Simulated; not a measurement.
# Hg2Cl2, PBE0: a self-consistent calculation at fixed positions

Program: an electronic-structure code (development build), plane waves with its own PAW datasets. The cell is strained, with displaced atoms. It was generated, and needn't be a real material.

## Input

Lengths are in Å, energies in eV and positions fractional. Keys for the starting density, mixing and convergence are left out.

```yaml
crystal:
  lattice:
    - [-0.013591, 4.444573, -0.057043]
    - [4.486704, -0.013591, 0.088426]
    - [2.128843, 2.284977, -5.401632]
  atoms:
    - { symbol: Hg, position: [0.127753, 0.141344, 0.741002] }
    - { symbol: Hg, position: [0.856631, 0.880678, 0.219454] }
    - { symbol: Cl, position: [0.331956, 0.34551, 0.309668] }
    - { symbol: Cl, position: [0.570628, 0.568424, 0.764973] }
kpoints:
  mp_grid: { grid: [3, 3, 2], shift: [0, 0, 0] }
magnetization:
  spin_polarized: false
scf:
  occupations: { method: fermi_dirac, width: 0.02 }
hamiltonian:
  pseudopotentials: { kind: paw }
  xc: pbe0
basis:
  ecutwfc: 420
```

## Result

The hybrid ran on the mesh above. Its free energy and density were then corrected to a 5×4×4 mesh, by adding the change that a PBE run showed between the two meshes.

- Free energy: -29790.0661 eV per cell, -7447.5165 eV per atom (its zero depends on the PAW datasets)
- Valence electrons: 54
- k-points at the start of the run: 10
- Spin: not polarised

Electrons near each atom are the smooth valence density's integral over a sphere (radii in Å: Hg 1.40, Cl 1.28). The spheres may overlap, only waves up to 11 Å⁻¹ are summed, and the values aren't ionic charges.

| Atom | Electrons |
|---|---|
| Hg 1 | 18.55 |
| Hg 2 | 18.46 |
| Cl 3 | 6.24 |
| Cl 4 | 6.17 |

Long-wave Fourier components of the smooth valence density, as the integral over the cell of the density times exp(-iG·r), in electrons:

| h k l | d, Å | Re | Im |
|---|---|---|---|
| 0 0 1 | 5.413 | 0.86 | 0.70 |
| 0 1 0 | 4.202 | 13.7 | -3.44 |
| 1 0 1 | 4.148 | 18.5 | 3.76 |
| 0 1 1 | 4.086 | 18.5 | 1.07 |
| 1 0 0 | 4.074 | 13.3 | -1.10 |
| 1 -1 0 | 3.165 | 33.4 | 3.33 |
| 1 1 1 | 3.148 | 32.3 | 5.12 |
| 0 1 -1 | 2.867 | -11.6 | 5.61 |
| 1 0 2 | 2.837 | -6.68 | -4.82 |
| 1 -1 1 | 2.788 | 1.79 | 0.71 |
| 1 0 -1 | 2.767 | -12.1 | 3.80 |
| 0 1 2 | 2.759 | -7.55 | -3.55 |
| 1 1 0 | 2.733 | -1.58 | 0.43 |
| 1 1 2 | 2.710 | 2.89 | 0.97 |

This state isn't known to be the ground state.
